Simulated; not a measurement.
# SrGaHSi, a composed functional: a self-consistent calculation at fixed positions

Program: an electronic-structure code (development build), plane waves with its own PAW datasets. The cell is strained, with displaced atoms. It was generated, and needn't be a real material.

## Input

Lengths are in Å, energies in eV and positions fractional. Keys for the starting density, mixing and convergence are left out.

```yaml
crystal:
  lattice:
    - [2.081665, 3.526458, -0.046221]
    - [-2.03431, 3.499118, -0.11315]
    - [0.079944, -0.109906, 4.847871]
  atoms:
    - { symbol: Sr, position: [0.034993, 0.00195, 0.000566] }
    - { symbol: Ga, position: [0.6985, 0.635208, 0.530915] }
    - { symbol: H, position: [0.645481, 0.654869, 0.896587] }
    - { symbol: Si, position: [0.337325, 0.35105, 0.479095] }
kpoints:
  mp_grid: { grid: [5, 5, 4], shift: [0.5, 0.5, 0.5] }
magnetization:
  spin_polarized: false
scf:
  occupations: { method: gaussian, width: 0.0392 }
  lower_state_search: "off"
hamiltonian:
  pseudopotentials: { kind: paw }
  xc: { exchange: r2scan, correlation: pbe }
basis:
  ecutwfc: 500
```

## Result

- Free energy: -8001.3829 eV per cell, -2000.3457 eV per atom (its zero depends on the PAW datasets)
- Energy extrapolated to zero smearing: -8001.3829 eV per cell
- Valence electrons: 28
- k-points at the start of the run: 50
- Spin: not polarised

Electrons near each atom are the smooth valence density's integral over a sphere (radii in Å: Sr 1.40, Ga 1.40, H 0.66, Si 1.40). The spheres may overlap, only waves up to 11 Å⁻¹ are summed, and the values aren't ionic charges.

| Atom | Electrons |
|---|---|
| Sr 1 | 8.09 |
| Ga 2 | 12.40 |
| H 3 | 0.71 |
| Si 4 | 3.56 |

Long-wave Fourier components of the smooth valence density, as its integral over the cell times exp(-iG·r), in electrons:

| h k l | d, Å | Re | Im |
|---|---|---|---|
| 0 0 1 | 4.842 | -5.60 | 2.30 |
| 1 0 0 | 3.572 | 0.81 | 7.34 |
| 0 1 0 | 3.527 | -2.50 | 6.65 |
| 1 1 0 | 3.510 | -0.57 | -8.98 |
| 0 1 -1 | 2.923 | 12.4 | -4.02 |
| 1 1 -1 | 2.905 | 6.89 | 6.02 |
| 1 0 1 | 2.882 | 5.12 | -8.68 |
| 1 0 -1 | 2.867 | 9.28 | -7.17 |
| 0 1 1 | 2.784 | 8.30 | -6.61 |
| 1 1 1 | 2.782 | 10.5 | 4.16 |
| 0 0 2 | 2.421 | 11.3 | -2.33 |
| 1 -1 0 | 2.057 | 9.44 | -3.20 |
| 2 1 0 | 2.047 | 9.52 | -2.29 |
| 0 1 -2 | 2.046 | -3.52 | 3.56 |

This state isn't known to be the ground state.
